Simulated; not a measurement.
# Cl4Na3KCu4, a composed functional: a self-consistent calculation at fixed positions

Program: an electronic-structure code (development build), plane waves with its own PAW datasets. The cell is a crystal's, with a point defect. It was generated, and needn't be a real material.

## Input

Lengths are in Å, energies in eV and positions fractional. Keys for the starting density, mixing and convergence are left out.

```yaml
crystal:
  lattice:
    - [0.055024, 0.064063, 5.378613]
    - [5.324158, -5.046357, 2.680723]
    - [5.14135, 4.918573, -2.57623]
  atoms:
    - { symbol: Cl, position: [0.004565, 0.288089, 0.307501] }
    - { symbol: Cl, position: [0.293075, 0.710669, 0.296535] }
    - { symbol: Cl, position: [0.020546, 0.711161, 0.722257] }
    - { symbol: Cl, position: [0.701732, 0.302301, 0.735738] }
    - { symbol: Na, position: [0.187213, 0.333344, 0.691185] }
    - { symbol: K, position: [0.489363, 0.342184, 0.314611] }
    - { symbol: Na, position: [0.798094, 0.688945, 0.322015] }
    - { symbol: Na, position: [0.522538, 0.643423, 0.689447] }
    - { symbol: Cu, position: [0.125587, 0.005976, 0.296005] }
    - { symbol: Cu, position: [0.128279, 0.695994, 0.98493] }
    - { symbol: Cu, position: [0.902074, 0.983757, 0.708345] }
    - { symbol: Cu, position: [0.829074, 0.298245, 0.006557] }
kpoints:
  mp_grid: { grid: [4, 3, 3], shift: [0.5, 0.5, 0.0] }
magnetization:
  spin_polarized: false
scf:
  occupations: { method: fermi_dirac, width: 0.0103 }
  lower_state_search: "off"
hamiltonian:
  pseudopotentials: { kind: paw }
  xc: { exchange: { rpw86: 0.69, pbe: 0.31 }, correlation: pbesol }
basis:
  ecutwfc: 420
```

## Result

- Free energy: -37009.6040 eV per cell, -3084.1337 eV per atom (its zero depends on the PAW datasets)
- Energy extrapolated to zero smearing: -37009.6026 eV per cell
- Valence electrons: 140
- k-points at the start of the run: 18
- Spin: not polarised

Electrons near each atom are the smooth valence density's integral over a sphere (radii in Å: Cl 1.28, Na 1.40, K 1.40, Cu 1.40). The spheres may overlap, only waves up to 11 Å⁻¹ are summed, and the values aren't ionic charges.

| Atom | Electrons |
|---|---|
| Cl 1 | 6.49 |
| Cl 2 | 6.39 |
| Cl 3 | 6.82 |
| Cl 4 | 6.58 |
| Na 5 | 8.29 |
| K 6 | 7.98 |
| Na 7 | 8.28 |
| Na 8 | 8.33 |
| Cu 9 | 18.69 |
| Cu 10 | 19.01 |
| Cu 11 | 18.67 |
| Cu 12 | 18.96 |

Long-wave Fourier components of the smooth valence density, as its integral over the cell times exp(-iG·r), in electrons:

| h k l | d, Å | Re | Im |
|---|---|---|---|
| 0 1 0 | 7.331 | 1.46 | 1.50 |
| 0 0 1 | 7.148 | 7.83 | 2.38 |
| 0 1 1 | 5.231 | -15.8 | -4.10 |
| 0 1 -1 | 5.012 | -10.2 | 1.53 |
| 1 1 0 | 4.823 | 44.2 | 1.30 |
| 1 0 0 | 4.787 | 43.8 | 0.45 |
| 1 0 -1 | 4.742 | 30.5 | 1.30 |
| 1 1 -1 | 4.691 | 38.7 | 1.73 |
| 0 2 0 | 3.666 | -21.4 | 1.37 |
| 0 0 2 | 3.574 | -29.1 | 5.52 |
| 1 2 0 | 3.545 | -6.00 | -4.04 |
| 1 1 1 | 3.542 | -7.97 | 6.94 |
| 1 -1 -1 | 3.520 | -18.8 | -5.13 |
| 1 -1 0 | 3.503 | 4.36 | -5.16 |

This state isn't known to be the ground state.
